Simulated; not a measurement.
# Dy2S4Rb2, PBE: a self-consistent calculation at fixed positions

Program: an electronic-structure code (development build), plane waves with its own PAW datasets. The cell is disordered. It was generated, and needn't be a real material.

## Input

Lengths are in Å, energies in eV and positions fractional. Keys for the starting density, mixing and convergence are left out.

```yaml
crystal:
  lattice:
    - [4.716981, -0.480227, -0.934371]
    - [-0.052511, 7.764068, -0.252231]
    - [0.520633, 0.697713, 6.449558]
  atoms:
    - { symbol: Dy, position: [0.635576, 0.366035, 0.459322] }
    - { symbol: Dy, position: [0.855959, 0.702511, 0.751452] }
    - { symbol: S, position: [0.889171, 0.562903, 0.153682] }
    - { symbol: S, position: [0.13139, 0.311543, 0.195494] }
    - { symbol: S, position: [0.381557, 0.596148, 0.127357] }
    - { symbol: S, position: [0.710641, 0.016725, 0.549782] }
    - { symbol: Rb, position: [0.147968, 0.906663, 0.305049] }
    - { symbol: Rb, position: [0.603012, 0.156566, 0.957747] }
kpoints:
  mp_grid: { grid: [4, 3, 3], shift: [0.0, 0.5, 0.0] }
magnetization:
  spin_polarized: false
scf:
  occupations: { method: fermi_dirac }
  lower_state_search: "off"
hamiltonian:
  pseudopotentials: { kind: paw }
  xc: pbe
basis:
  ecutwfc: 420
```

## Result

- Free energy: -31351.0396 eV per cell, -3918.8800 eV per atom (its zero depends on the PAW datasets)
- Energy extrapolated to zero smearing: -31350.2079 eV per cell
- Valence electrons: 82
- k-points at the start of the run: 19
- Spin: not polarised

Electrons near each atom are the smooth valence density's integral over a sphere (radii in Å: Dy 1.40, S 1.32, Rb 1.40). The spheres may overlap, only waves up to 11 Å⁻¹ are summed, and the values aren't ionic charges.

| Atom | Electrons |
|---|---|
| Dy 1 | 17.91 |
| Dy 2 | 17.86 |
| S 3 | 5.43 |
| S 4 | 5.35 |
| S 5 | 5.27 |
| S 6 | 5.34 |
| Rb 7 | 7.54 |
| Rb 8 | 7.51 |

Long-wave Fourier components of the smooth valence density, as the integral over the cell of the density times exp(-iG·r), in electrons:

| h k l | d, Å | Re | Im |
|---|---|---|---|
| 0 1 0 | 7.714 | -12.7 | 1.21 |
| 0 0 1 | 6.445 | -9.22 | -2.92 |
| 0 1 1 | 5.106 | -12.5 | 10.3 |
| 0 1 -1 | 4.800 | 16.5 | 4.53 |
| 1 0 0 | 4.775 | 0.03 | 24.6 |
| 1 -1 0 | 4.237 | 1.12 | -27.6 |
| 1 0 -1 | 4.073 | 23.7 | -15.4 |
| 1 1 0 | 3.904 | 2.51 | 10.5 |
| 0 2 0 | 3.857 | -8.90 | 1.95 |
| 1 -1 -1 | 3.791 | -7.35 | 6.33 |
| 1 0 1 | 3.638 | -11.1 | -6.02 |
| 1 1 -1 | 3.439 | -4.50 | 19.5 |
| 0 2 1 | 3.405 | 11.9 | -33.5 |
| 1 -1 1 | 3.334 | 3.75 | 17.4 |

This state isn't known to be the ground state. Spin polarisation was switched off, and a magnetic state may lie much lower.
